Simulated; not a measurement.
# As4Ru2, a composed functional: a self-consistent calculation at fixed positions

Program: an electronic-structure code (development build), plane waves with its own PAW datasets. The cell is a crystal's, with a point defect. It was generated, and needn't be a real material.

## Input

Lengths are in Å, energies in eV and positions fractional. Keys for the starting density, mixing and convergence are left out.

```yaml
crystal:
  lattice:
    - [5.396576, -0.004116, -0.01408]
    - [-0.004689, 6.143877, 0.035068]
    - [-0.007701, 0.016835, 2.936072]
  atoms:
    - { symbol: As, position: [0.951039, 0.973679, 0.999179] }
    - { symbol: Ru, position: [0.49157, 0.523323, 0.493201] }
    - { symbol: As, position: [0.137456, 0.355912, 0.968925] }
    - { symbol: As, position: [0.840922, 0.650789, 0.997649] }
    - { symbol: Ru, position: [0.68077, 0.181364, 0.389399] }
    - { symbol: As, position: [0.311425, 0.82125, 0.420026] }
kpoints:
  mp_grid: { grid: [4, 3, 6], shift: [0.5, 0.0, 0.0] }
magnetization:
  spin_polarized: false
scf:
  occupations: { method: fermi_dirac }
  lower_state_search: "off"
hamiltonian:
  pseudopotentials: { kind: paw }
  xc:
    exchange: { pbe: { weight: 1.0, kappa: 0.807, mu: 0.2388 } }
    correlation: lyp
basis:
  ecutwfc: 420
```

## Result

- Free energy: -31234.8454 eV per cell, -5205.8076 eV per atom (its zero depends on the PAW datasets)
- Energy extrapolated to zero smearing: -31234.7633 eV per cell
- Valence electrons: 92
- k-points at the start of the run: 36
- Spin: not polarised

Electrons near each atom are the smooth valence density's integral over a sphere (radii in Å: As 1.40, Ru 1.40). The spheres may overlap, only waves up to 11 Å⁻¹ are summed, and the values aren't ionic charges.

| Atom | Electrons |
|---|---|
| As 1 | 14.92 |
| Ru 2 | 15.80 |
| As 3 | 14.17 |
| As 4 | 14.70 |
| Ru 5 | 15.33 |
| As 6 | 14.59 |

Long-wave Fourier components of the smooth valence density, as its integral over the cell times exp(-iG·r), in electrons:

| h k l | d, Å | Re | Im |
|---|---|---|---|
| 0 1 0 | 6.144 | -5.06 | 3.90 |
| 1 0 0 | 5.396 | 3.68 | 4.54 |
| 1 -1 0 | 4.057 | 6.28 | 3.94 |
| 1 1 0 | 4.051 | 14.6 | 3.55 |
| 0 2 0 | 3.072 | 0.70 | 0.98 |
| 0 0 1 | 2.936 | 4.03 | -9.17 |
| 2 0 0 | 2.698 | -1.36 | 5.52 |
| 1 -2 0 | 2.671 | -24.2 | -4.92 |
| 1 2 0 | 2.668 | 27.4 | 8.23 |
| 0 1 1 | 2.661 | 0.74 | -5.71 |
| 0 1 -1 | 2.637 | 0.00 | 4.26 |
| 1 0 -1 | 2.585 | 31.3 | 0.14 |
| 1 0 1 | 2.573 | 35.1 | 11.1 |
| 2 -1 0 | 2.472 | 22.5 | 5.44 |

This state isn't known to be the ground state.
